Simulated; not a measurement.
# KIn3Sn2S8, PBE: a self-consistent calculation at fixed positions

Program: an electronic-structure code (development build), plane waves with its own PAW datasets. The cell is a known structure type with other elements put in, then strained and with its atoms displaced. It was generated, and needn't be a real material.

## Input

Lengths are in Å, energies in eV and positions fractional. Keys for the starting density, mixing and convergence are left out.

```yaml
crystal:
  lattice:
    - [4.362849, 7.081137, -0.107129]
    - [-3.779303, 6.744227, -0.050823]
    - [-0.045343, -0.073439, 6.441612]
  atoms:
    - { symbol: K, position: [0.007115, 0.00819, 0.518556] }
    - { symbol: In, position: [0.501315, 0.489383, 0.001496] }
    - { symbol: In, position: [0.984695, 0.515513, 0.98172] }
    - { symbol: In, position: [0.494903, 0.003086, 0.997713] }
    - { symbol: Sn, position: [0.67899, 0.667443, 0.606214] }
    - { symbol: Sn, position: [0.33963, 0.3408, 0.405656] }
    - { symbol: S, position: [0.673646, 0.66269, 0.235782] }
    - { symbol: S, position: [0.327511, 0.327295, 0.766821] }
    - { symbol: S, position: [0.808077, 0.358257, 0.759892] }
    - { symbol: S, position: [0.813605, 0.813236, 0.77202] }
    - { symbol: S, position: [0.365083, 0.82063, 0.76414] }
    - { symbol: S, position: [0.177395, 0.645083, 0.230474] }
    - { symbol: S, position: [0.637904, 0.194427, 0.235062] }
    - { symbol: S, position: [0.183904, 0.173918, 0.241077] }
kpoints:
  mp_grid: { grid: [3, 3, 3], shift: [0.5, 0.5, 0.5] }
magnetization:
  spin_polarized: false
scf:
  occupations: { method: methfessel_paxton, width: 0.0192 }
  lower_state_search: "off"
hamiltonian:
  pseudopotentials: { kind: paw }
  xc: pbe
basis:
  ecutwfc: 420
```

## Result

- Free energy: -37601.5013 eV per cell, -2685.8215 eV per atom (its zero depends on the PAW datasets)
- Energy extrapolated to zero smearing: -37601.5013 eV per cell
- Valence electrons: 124
- k-points at the start of the run: 14
- Spin: not polarised

Electrons near each atom are the smooth valence density's integral over a sphere (radii in Å: K 1.40, In 1.40, Sn 1.40, S 1.32). The spheres may overlap, only waves up to 11 Å⁻¹ are summed, and the values aren't ionic charges.

| Atom | Electrons |
|---|---|
| K 1 | 7.89 |
| In 2 | 11.36 |
| In 3 | 11.43 |
| In 4 | 11.40 |
| Sn 5 | 12.62 |
| Sn 6 | 12.46 |
| S 7 | 5.33 |
| S 8 | 5.38 |
| S 9 | 5.41 |
| S 10 | 5.55 |
| S 11 | 5.30 |
| S 12 | 5.34 |
| S 13 | 5.34 |
| S 14 | 5.28 |

Long-wave Fourier components of the smooth valence density, as its integral over the cell times exp(-iG·r), in electrons:

| h k l | d, Å | Re | Im |
|---|---|---|---|
| 1 0 0 | 7.266 | -19.1 | 1.40 |
| 1 1 0 | 6.894 | -18.8 | 0.16 |
| 0 1 0 | 6.755 | -19.3 | -0.07 |
| 0 0 1 | 6.440 | 10.3 | 2.83 |
| 1 0 -1 | 4.875 | 4.20 | -0.67 |
| 1 0 1 | 4.766 | -21.8 | 2.68 |
| 1 1 -1 | 4.758 | -21.3 | 3.00 |
| 0 1 -1 | 4.662 | 4.41 | 1.03 |
| 0 1 1 | 4.660 | -20.3 | 1.08 |
| 1 1 1 | 4.655 | 4.05 | -1.93 |
| 2 1 0 | 4.150 | 17.4 | -3.80 |
| 1 -1 0 | 4.060 | 17.6 | -4.80 |
| 1 2 0 | 3.864 | 16.6 | -6.13 |
| 2 0 0 | 3.633 | 7.39 | 2.25 |

This state isn't known to be the ground state.
